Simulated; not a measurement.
# BiBa2As2, r2SCAN: a self-consistent calculation at fixed positions

Program: an electronic-structure code (development build), plane waves with its own PAW datasets. The cell is a known structure type with other elements put in, then strained and with its atoms displaced. It was generated, and needn't be a real material.

## Input

Lengths are in Å, energies in eV and positions fractional. Keys for the starting density, mixing and convergence are left out.

```yaml
crystal:
  lattice:
    - [-2.379878, 3.771343, 4.855848]
    - [4.803615, 0.003624, 0.018462]
    - [2.385679, 3.873027, -4.931996]
  atoms:
    - { symbol: Bi, position: [0.00317, 0.992388, 0.996951] }
    - { symbol: Ba, position: [0.725523, 0.224888, 0.285856] }
    - { symbol: Ba, position: [0.271281, 0.774927, 0.716429] }
    - { symbol: As, position: [0.681858, 0.48645, 0.700741] }
    - { symbol: As, position: [0.306135, 0.507456, 0.306921] }
kpoints:
  mp_grid: { grid: [3, 4, 3], shift: [0.0, 0.0, 0.5] }
magnetization:
  spin_polarized: false
scf:
  occupations: { method: fermi_dirac }
  lower_state_search: "off"
hamiltonian:
  pseudopotentials: { kind: paw }
  xc: r2scan
basis:
  ecutwfc: 500
```

## Result

- Free energy: -34073.8743 eV per cell, -6814.7749 eV per atom (its zero depends on the PAW datasets)
- Energy extrapolated to zero smearing: -34073.8202 eV per cell
- Valence electrons: 65
- k-points at the start of the run: 19
- Spin: not polarised

Electrons near each atom are the smooth valence density's integral over a sphere (radii in Å: Bi 1.40, Ba 1.40, As 1.40). The spheres may overlap, only waves up to 11 Å⁻¹ are summed, and the values aren't ionic charges.

| Atom | Electrons |
|---|---|
| Bi 1 | 12.77 |
| Ba 2 | 7.33 |
| Ba 3 | 7.33 |
| As 4 | 13.85 |
| As 5 | 13.85 |

Long-wave Fourier components of the smooth valence density, as its integral over the cell times exp(-iG·r), in electrons:

| h k l | d, Å | Re | Im |
|---|---|---|---|
| 0 0 1 | 6.087 | 0.61 | 0.48 |
| 1 0 0 | 5.971 | 0.20 | -0.66 |
| 1 0 -1 | 4.902 | 25.2 | 0.93 |
| 0 1 0 | 4.327 | -11.9 | 0.04 |
| 1 -1 -1 | 4.301 | -11.5 | -1.94 |
| 0 1 1 | 4.070 | 9.21 | 0.72 |
| 1 -1 0 | 4.064 | 7.50 | -0.65 |
| 1 0 1 | 3.822 | 2.19 | -0.22 |
| 0 1 -1 | 3.155 | 20.7 | 0.52 |
| 1 -1 -2 | 3.138 | 21.8 | -0.24 |
| 1 1 0 | 3.125 | 24.2 | 0.81 |
| 2 -1 -1 | 3.103 | 22.5 | -0.07 |
| 0 0 2 | 3.044 | -14.4 | 1.17 |
| 1 0 -2 | 3.027 | 6.11 | -0.82 |

This state isn't known to be the ground state.
